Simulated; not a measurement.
# SnCePd2, a composed functional: a self-consistent calculation at fixed positions

Program: an electronic-structure code (development build), plane waves with its own PAW datasets. The cell is a known structure type with other elements put in, then strained and with its atoms displaced. It was generated, and needn't be a real material.

## Input

Lengths are in Å, energies in eV and positions fractional. Keys for the starting density, mixing and convergence are left out.

```yaml
crystal:
  lattice:
    - [-0.194708, 3.269887, 3.612429]
    - [3.370658, -0.083577, 3.501297]
    - [3.315742, 3.10384, -0.028661]
  atoms:
    - { symbol: Sn, position: [0.951405, 0.045484, 0.081933] }
    - { symbol: Ce, position: [0.569812, 0.465426, 0.4833] }
    - { symbol: Pd, position: [0.233714, 0.272058, 0.290319] }
    - { symbol: Pd, position: [0.788525, 0.708275, 0.788075] }
kpoints:
  mp_grid: { grid: [3, 3, 3], shift: [0, 0, 0] }
magnetization:
  spin_polarized: false
scf:
  occupations: { method: fermi_dirac }
hamiltonian:
  pseudopotentials: { kind: paw }
  xc:
    exchange: hjs_pbesol
    correlation: pbesol
    exx: { coeff: 0.297, omega: 0.224 }
basis:
  ecutwfc: 420
```

## Result

The hybrid ran on the mesh above. Its free energy and density were then corrected to a 5×5×5 mesh, by adding the change that a PBEsol run showed between the two meshes.

- Free energy: -26360.0589 eV per cell, -6590.0147 eV per atom (its zero depends on the PAW datasets)
- Valence electrons: 62
- k-points at the start of the run: 14
- Spin: not polarised

Electrons near each atom are the smooth valence density's integral over a sphere (radii in Å: Sn 1.40, Ce 1.40, Pd 1.40). The spheres may overlap, only waves up to 11 Å⁻¹ are summed, and the values aren't ionic charges.

| Atom | Electrons |
|---|---|
| Sn 1 | 12.44 |
| Ce 2 | 9.40 |
| Pd 3 | 17.43 |
| Pd 4 | 17.50 |

Long-wave Fourier components of the smooth valence density, as its integral over the cell times exp(-iG·r), in electrons:

| h k l | d, Å | Re | Im |
|---|---|---|---|
| 1 0 0 | 4.114 | 8.43 | 5.68 |
| 0 1 0 | 3.949 | -2.37 | -4.61 |
| 0 0 1 | 3.843 | 2.05 | -5.48 |
| 1 1 1 | 3.809 | 3.29 | -4.16 |
| 1 1 0 | 3.568 | -11.3 | -0.91 |
| 0 1 1 | 3.431 | -13.3 | -0.10 |
| 1 0 1 | 3.221 | -10.0 | 4.14 |
| 1 0 -1 | 2.522 | 26.5 | 6.91 |
| 1 -1 0 | 2.441 | 25.4 | -0.37 |
| 1 2 1 | 2.427 | 25.6 | -7.89 |
| 2 1 1 | 2.418 | 26.6 | -8.65 |
| 0 1 -1 | 2.365 | 26.1 | 7.27 |
| 1 1 2 | 2.266 | 20.8 | -13.6 |
| 2 1 0 | 2.177 | 1.64 | 3.28 |

This state isn't known to be the ground state.
